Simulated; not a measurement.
# Pb3Tm, r2SCAN: a self-consistent calculation at fixed positions

Program: an electronic-structure code (development build), plane waves with its own PAW datasets. The cell is a known structure type with other elements put in, at an estimated volume. It was generated, and needn't be a real material.

## Input

Lengths are in Å, energies in eV and positions fractional. Keys for the starting density, mixing and convergence are left out.

```yaml
crystal:
  lattice:
    - [4.880389, 0.0, 0.0]
    - [0.0, 4.880389, 0.0]
    - [0.0, 0.0, 4.880389]
  atoms:
    - { symbol: Pb, position: [0.0, 0.5, 0.5] }
    - { symbol: Pb, position: [0.5, 0.0, 0.5] }
    - { symbol: Pb, position: [0.5, 0.5, 0.0] }
    - { symbol: Tm, position: [0.0, 0.0, 0.0] }
kpoints:
  mp_grid: { grid: [4, 4, 4], shift: [0.0, 0.0, 0.0] }
magnetization:
  spin_polarized: false
scf:
  occupations: { method: fermi_dirac, width: 0.0718 }
  lower_state_search: standard
hamiltonian:
  pseudopotentials: { kind: paw }
  xc: r2scan
basis:
  ecutwfc: 500
```

## Result

- Free energy: -48686.1241 eV per cell, -12171.5310 eV per atom (its zero depends on the PAW datasets)
- Energy extrapolated to zero smearing: -48686.0372 eV per cell
- Valence electrons: 65
- k-points at the start of the run: 10
- Spin: not polarised

Electrons near each atom are the smooth valence density's integral over a sphere (radii in Å: Pb 1.40, Tm 1.40). The spheres may overlap, only waves up to 11 Å⁻¹ are summed, and the values aren't ionic charges.

| Atom | Electrons |
|---|---|
| Pb 1 | 12.03 |
| Pb 2 | 12.03 |
| Pb 3 | 12.03 |
| Tm 4 | 20.80 |

Long-wave Fourier components of the smooth valence density, as its integral over the cell times exp(-iG·r), in electrons:

| h k l | d, Å | Re | Im |
|---|---|---|---|
| 0 0 1 | 4.880 | 8.61 | 0.00 |
| 0 1 0 | 4.880 | 8.61 | 0.00 |
| 1 0 0 | 4.880 | 8.61 | 0.00 |
| 0 1 1 | 3.451 | 8.35 | 0.00 |
| 0 1 -1 | 3.451 | 8.35 | 0.00 |
| 1 0 1 | 3.451 | 8.35 | 0.00 |
| 1 0 -1 | 3.451 | 8.35 | 0.00 |
| 1 1 0 | 3.451 | 8.35 | 0.00 |
| 1 -1 0 | 3.451 | 8.35 | 0.00 |
| 1 1 1 | 2.818 | 36.1 | 0.00 |
| 1 1 -1 | 2.818 | 36.1 | 0.00 |
| 1 -1 1 | 2.818 | 36.1 | 0.00 |
| 1 -1 -1 | 2.818 | 36.1 | 0.00 |
| 0 0 2 | 2.440 | 31.3 | 0.00 |

This state isn't known to be the ground state.
